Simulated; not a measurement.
# Se2Na2Nb2, PBE: a self-consistent calculation at fixed positions

Program: an electronic-structure code (development build), plane waves with its own PAW datasets. The cell is a known structure type with other elements put in, at an estimated volume. It was generated, and needn't be a real material.

## Input

Lengths are in Å, energies in eV and positions fractional. Keys for the starting density, mixing and convergence are left out.

```yaml
crystal:
  lattice:
    - [4.233609, 0.0, 0.0]
    - [0.0, 4.233609, 0.0]
    - [0.0, 0.0, 7.042247]
  atoms:
    - { symbol: Se, position: [0.25, 0.25, 0.723] }
    - { symbol: Se, position: [0.75, 0.75, 0.277] }
    - { symbol: Na, position: [0.25, 0.25, 0.151] }
    - { symbol: Na, position: [0.75, 0.75, 0.849] }
    - { symbol: Nb, position: [0.75, 0.25, 0.5] }
    - { symbol: Nb, position: [0.25, 0.75, 0.5] }
kpoints:
  mp_grid: { grid: [4, 4, 3], shift: [0.0, 0.0, 0.0] }
magnetization:
  spin_polarized: false
scf:
  occupations: { method: gaussian, width: 0.0106 }
  lower_state_search: "off"
hamiltonian:
  pseudopotentials: { kind: paw }
  xc: pbe
basis:
  ecutwfc: 420
```

## Result

- Free energy: -23018.3371 eV per cell, -3836.3895 eV per atom (its zero depends on the PAW datasets)
- Energy extrapolated to zero smearing: -23018.3369 eV per cell
- Valence electrons: 76
- k-points at the start of the run: 12
- Spin: not polarised

Electrons near each atom are the smooth valence density's integral over a sphere (radii in Å: Se 1.40, Na 1.40, Nb 1.40). The spheres may overlap, only waves up to 11 Å⁻¹ are summed, and the values aren't ionic charges.

| Atom | Electrons |
|---|---|
| Se 1 | 15.28 |
| Se 2 | 15.28 |
| Na 3 | 8.34 |
| Na 4 | 8.34 |
| Nb 5 | 11.51 |
| Nb 6 | 11.51 |

Long-wave Fourier components of the smooth valence density, as its integral over the cell times exp(-iG·r), in electrons:

| h k l | d, Å | Re | Im |
|---|---|---|---|
| 0 0 1 | 7.042 | -18.2 | 0.00 |
| 0 1 1 | 3.628 | 12.3 | 0.00 |
| 0 1 -1 | 3.628 | -12.3 | 0.00 |
| 1 0 1 | 3.628 | 12.3 | 0.00 |
| 1 0 -1 | 3.628 | -12.3 | 0.00 |
| 0 0 2 | 3.521 | -11.2 | 0.00 |
| 1 1 0 | 2.994 | -21.6 | 0.00 |
| 1 -1 0 | 2.994 | 21.6 | 0.00 |
| 1 1 1 | 2.755 | -16.3 | 0.00 |
| 1 1 -1 | 2.755 | -16.3 | 0.00 |
| 1 -1 1 | 2.755 | 16.3 | 0.00 |
| 1 -1 -1 | 2.755 | 16.3 | 0.00 |
| 0 1 2 | 2.707 | -18.6 | 0.00 |
| 0 1 -2 | 2.707 | 18.6 | 0.00 |

This state isn't known to be the ground state.
